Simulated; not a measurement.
# LuH2NdAg2In, a composed functional: a self-consistent calculation at fixed positions

Program: an electronic-structure code (development build), plane waves with its own PAW datasets. The cell is a stack of two films. It was generated, and needn't be a real material.

## Input

Lengths are in Å, energies in eV and positions fractional. Keys for the starting density, mixing and convergence are left out.

```yaml
crystal:
  lattice:
    - [4.313093, -0.048779, 0.012384]
    - [2.114302, 3.630157, 0.031215]
    - [0.024277, 0.056643, 8.456228]
  atoms:
    - { symbol: Lu, position: [0.81997, 0.034964, 0.150193] }
    - { symbol: H, position: [0.153931, 0.407895, 0.16438] }
    - { symbol: H, position: [0.47106, 0.760515, 0.045406] }
    - { symbol: Nd, position: [0.047885, 0.966889, 0.675899] }
    - { symbol: Ag, position: [0.724081, 0.611091, 0.543731] }
    - { symbol: Ag, position: [0.348274, 0.300998, 0.844671] }
    - { symbol: In, position: [0.389125, 0.265716, 0.359212] }
kpoints:
  mp_grid: { grid: [5, 5, 2], shift: [0.0, 0.5, 0.0] }
magnetization:
  spin_polarized: false
scf:
  occupations: { method: gaussian, width: 0.0138 }
  lower_state_search: "off"
hamiltonian:
  pseudopotentials: { kind: paw }
  xc: { exchange: { pbe: 0.3, rpbe: 0.7 }, correlation: lda }
basis:
  ecutwfc: 420
```

## Result

- Free energy: -43216.6765 eV per cell, -6173.8109 eV per atom (its zero depends on the PAW datasets)
- Energy extrapolated to zero smearing: -43216.6755 eV per cell
- Valence electrons: 92
- k-points at the start of the run: 26
- Spin: not polarised

Electrons near each atom are the smooth valence density's integral over a sphere (radii in Å: Lu 1.40, H 0.66, Nd 1.40, Ag 1.40, In 1.40). The spheres may overlap, only waves up to 11 Å⁻¹ are summed, and the values aren't ionic charges.

| Atom | Electrons |
|---|---|
| Lu 1 | 22.91 |
| H 2 | 0.69 |
| H 3 | 0.61 |
| Nd 4 | 11.80 |
| Ag 5 | 18.38 |
| Ag 6 | 18.18 |
| In 7 | 11.82 |

Long-wave Fourier components of the smooth valence density, as its integral over the cell times exp(-iG·r), in electrons:

| h k l | d, Å | Re | Im |
|---|---|---|---|
| 0 0 1 | 8.456 | -5.23 | 1.51 |
| 0 0 2 | 4.228 | -6.01 | -12.1 |
| 1 0 0 | 3.752 | -2.01 | 10.8 |
| 1 1 0 | 3.677 | -1.71 | 20.3 |
| 0 1 0 | 3.654 | 9.50 | -15.2 |
| 1 0 -1 | 3.432 | -13.9 | -3.54 |
| 1 0 1 | 3.427 | 18.9 | -7.77 |
| 1 1 1 | 3.387 | 19.8 | 14.5 |
| 0 1 1 | 3.371 | 12.2 | -26.0 |
| 1 1 -1 | 3.357 | -3.71 | 28.0 |
| 0 1 -1 | 3.337 | 17.7 | 0.33 |
| 0 0 3 | 2.818 | -23.4 | 1.40 |
| 1 0 -2 | 2.809 | -36.1 | 33.2 |
| 1 0 2 | 2.804 | 27.5 | -10.9 |

This state isn't known to be the ground state.
